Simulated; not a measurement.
# CeN, PBE with spin-orbit coupling: a self-consistent calculation at fixed positions

Program: an electronic-structure code (development build), plane waves with its own PAW datasets. The cell is a known structure type with other elements put in, then strained and with its atoms displaced. It was generated, and needn't be a real material.

## Input

Lengths are in Å, energies in eV and positions fractional. Keys for the starting density, mixing and convergence are left out.

```yaml
crystal:
  lattice:
    - [-0.132699, 2.441849, 2.522012]
    - [2.43392, -0.078869, 2.468181]
    - [2.408506, 2.362606, -0.053455]
  atoms:
    - { symbol: Ce, position: [0.017445, 0.98765, 0.015492], spin: 1, spin_axis: [0.71379, 0.70018, -0.01584] }
    - { symbol: "N", position: [0.50999, 0.491031, 0.484499] }
kpoints:
  mp_grid: { grid: [6, 6, 6], shift: [0.5, 0.0, 0.0] }
magnetization:
  noncollinear: true
  spin_orbit: true
scf:
  occupations: { method: fermi_dirac }
hamiltonian:
  pseudopotentials: { kind: paw_fr }
  xc: pbe
basis:
  ecutwfc: 420
```

## Result

- Free energy: -6968.3604 eV per cell, -3484.1802 eV per atom (its zero depends on the PAW datasets)
- Energy extrapolated to zero smearing: -6968.3190 eV per cell
- Valence electrons: 17
- k-points at the start of the run: 216
- Spin: spinor wavefunctions, with every site's spin moment under 0.01 μB

Electrons near each atom are the smooth valence density's integral over a sphere (radii in Å: Ce 1.40, N 1.02). The spheres may overlap, only waves up to 11 Å⁻¹ are summed, and the values aren't ionic charges.

| Atom | Electrons |
|---|---|
| Ce 1 | 9.53 |
| N 2 | 4.85 |

Long-wave Fourier components of the smooth valence density, as its integral over the cell times exp(-iG·r), in electrons:

| h k l | d, Å | Re | Im |
|---|---|---|---|
| 1 0 0 | 2.969 | 1.01 | -0.28 |
| 0 1 0 | 2.887 | 0.89 | 0.14 |
| 0 0 1 | 2.843 | 0.82 | -0.73 |
| 1 1 1 | 2.764 | 0.68 | -0.80 |
| 1 1 0 | 2.520 | 6.15 | -0.12 |
| 0 1 1 | 2.482 | 5.92 | 0.39 |
| 1 0 1 | 2.438 | 5.68 | -0.49 |
| 1 0 -1 | 1.808 | 2.43 | -0.28 |
| 1 -1 0 | 1.798 | 2.37 | -0.33 |
| 0 1 -1 | 1.754 | 2.13 | 0.03 |
| 2 1 1 | 1.750 | 2.11 | -0.09 |
| 1 2 1 | 1.732 | 2.00 | 0.20 |
| 1 1 2 | 1.686 | 1.72 | 0.19 |
| 1 -1 -1 | 1.542 | -1.10 | 0.25 |

This state isn't known to be the ground state. An open f shell has many self-consistent states, and a run often ends in a higher one.
